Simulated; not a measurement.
# RuAg2Br6, r2SCAN: a self-consistent calculation at fixed positions

Program: an electronic-structure code (development build), plane waves with its own PAW datasets. The cell is a known structure type with other elements put in, at an estimated volume. It was generated, and needn't be a real material.

## Input

Lengths are in Å, energies in eV and positions fractional. Keys for the starting density, mixing and convergence are left out.

```yaml
crystal:
  lattice:
    - [6.940186, 0.0, 0.0]
    - [-3.470093, 6.010383, 0.0]
    - [-3.470093, 2.003461, 5.888278]
  atoms:
    - { symbol: Ru, position: [0.5, 0.5, 0.5001] }
    - { symbol: Ag, position: [0.7657, 0.2343, 0.297] }
    - { symbol: Ag, position: [0.2343, 0.7657, 0.703] }
    - { symbol: Br, position: [0.37217, 0.26833, 0.25641] }
    - { symbol: Br, position: [0.73167, 0.84743, 0.25641] }
    - { symbol: Br, position: [0.15257, 0.62783, 0.25641] }
    - { symbol: Br, position: [0.62783, 0.73167, 0.74359] }
    - { symbol: Br, position: [0.26833, 0.15257, 0.74359] }
    - { symbol: Br, position: [0.84743, 0.37217, 0.74359] }
kpoints:
  mp_grid: { grid: [3, 3, 3], shift: [0.0, 0.0, 0.0] }
magnetization:
  spin_polarized: false
scf:
  occupations: { method: cold, width: 0.0232 }
  lower_state_search: "off"
hamiltonian:
  pseudopotentials: { kind: paw }
  xc: r2scan
basis:
  ecutwfc: 500
```

## Result

- Free energy: -37858.9916 eV per cell, -4206.5546 eV per atom (its zero depends on the PAW datasets)
- Energy extrapolated to zero smearing: -37858.9917 eV per cell
- Valence electrons: 96
- k-points at the start of the run: 14
- Spin: not polarised

Electrons near each atom are the smooth valence density's integral over a sphere (radii in Å: Ru 1.40, Ag 1.40, Br 1.40). The spheres may overlap, only waves up to 11 Å⁻¹ are summed, and the values aren't ionic charges.

| Atom | Electrons |
|---|---|
| Ru 1 | 15.05 |
| Ag 2 | 17.84 |
| Ag 3 | 17.84 |
| Br 4 | 6.09 |
| Br 5 | 6.09 |
| Br 6 | 6.09 |
| Br 7 | 6.09 |
| Br 8 | 6.09 |
| Br 9 | 6.09 |

Long-wave Fourier components of the smooth valence density, as its integral over the cell times exp(-iG·r), in electrons:

| h k l | d, Å | Re | Im |
|---|---|---|---|
| 0 0 1 | 5.888 | -24.8 | 0.01 |
| 0 1 0 | 5.690 | -12.8 | 0.00 |
| 1 0 0 | 5.690 | -12.8 | 0.00 |
| 1 -1 -1 | 5.690 | -12.9 | -0.01 |
| 0 1 1 | 4.969 | -13.0 | -0.01 |
| 1 0 -1 | 4.969 | -13.0 | 0.01 |
| 1 -1 0 | 4.969 | -13.0 | 0.00 |
| 0 1 -1 | 3.559 | 32.8 | 0.01 |
| 1 0 1 | 3.559 | 32.8 | -0.01 |
| 1 -1 -2 | 3.559 | 32.8 | 0.01 |
| 1 1 0 | 3.470 | 28.9 | 0.00 |
| 1 -2 -1 | 3.470 | 28.9 | 0.01 |
| 2 -1 -1 | 3.470 | 28.9 | 0.01 |
| 0 1 2 | 3.046 | 3.52 | 0.01 |

This state isn't known to be the ground state.
